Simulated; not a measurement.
# Hg2I6Pt, a composed functional: a self-consistent calculation at fixed positions

Program: an electronic-structure code (development build), plane waves with its own PAW datasets. The cell is a known structure type with other elements put in, at an estimated volume. It was generated, and needn't be a real material.

## Input

Lengths are in Å, energies in eV and positions fractional. Keys for the starting density, mixing and convergence are left out.

```yaml
crystal:
  lattice:
    - [0.0, 5.358593, 5.358593]
    - [5.358593, 0.0, 5.358593]
    - [5.358593, 5.358593, 0.0]
  atoms:
    - { symbol: Hg, position: [0.25, 0.25, 0.25] }
    - { symbol: Hg, position: [0.75, 0.75, 0.75] }
    - { symbol: I, position: [0.2392, 0.2392, 0.7608] }
    - { symbol: I, position: [0.7608, 0.7608, 0.2392] }
    - { symbol: I, position: [0.7608, 0.2392, 0.2392] }
    - { symbol: I, position: [0.2392, 0.7608, 0.7608] }
    - { symbol: I, position: [0.2392, 0.7608, 0.2392] }
    - { symbol: I, position: [0.7608, 0.2392, 0.7608] }
    - { symbol: Pt, position: [0.0, 0.0, 0.0] }
kpoints:
  mp_grid: { grid: [2, 2, 2], shift: [0, 0, 0] }
magnetization:
  spin_polarized: false
scf:
  occupations: { method: gaussian, width: 0.036 }
hamiltonian:
  pseudopotentials: { kind: paw }
  xc:
    exchange: pbe
    correlation: pbe
    exx: { coeff: 0.309, omega: 0.115 }
basis:
  ecutwfc: 420
```

## Result

The hybrid ran on the mesh above. Its free energy and density were then corrected to a 3×3×3 mesh, by adding the change that a PBE run showed between the two meshes.

- Free energy: -85271.8384 eV per cell, -9474.6487 eV per atom (its zero depends on the PAW datasets)
- Valence electrons: 160
- k-points at the start of the run: 3
- Spin: not polarised

Electrons near each atom are the smooth valence density's integral over a sphere (radii in Å: Hg 1.40, I 1.40, Pt 1.40). The spheres may overlap, only waves up to 11 Å⁻¹ are summed, and the values aren't ionic charges.

| Atom | Electrons |
|---|---|
| Hg 1 | 18.25 |
| Hg 2 | 18.25 |
| I 3 | 15.13 |
| I 4 | 15.13 |
| I 5 | 15.13 |
| I 6 | 15.13 |
| I 7 | 15.13 |
| I 8 | 15.13 |
| Pt 9 | 17.28 |

Long-wave Fourier components of the smooth valence density, as its integral over the cell times exp(-iG·r), in electrons:

| h k l | d, Å | Re | Im |
|---|---|---|---|
| 0 0 1 | 6.188 | 21.8 | 0.00 |
| 0 1 0 | 6.188 | 21.8 | 0.00 |
| 1 0 0 | 6.188 | 21.8 | 0.00 |
| 1 1 1 | 6.188 | 21.8 | 0.00 |
| 0 1 1 | 5.359 | 9.58 | 0.00 |
| 1 0 1 | 5.359 | 9.58 | 0.00 |
| 1 1 0 | 5.359 | 9.58 | 0.00 |
| 0 1 -1 | 3.789 | 18.2 | 0.00 |
| 1 0 -1 | 3.789 | 18.2 | 0.00 |
| 1 1 2 | 3.789 | 18.2 | 0.00 |
| 1 -1 0 | 3.789 | 18.2 | 0.00 |
| 1 2 1 | 3.789 | 18.2 | 0.00 |
| 2 1 1 | 3.789 | 18.2 | 0.00 |
| 0 1 2 | 3.231 | 10.1 | 0.00 |

This state isn't known to be the ground state.
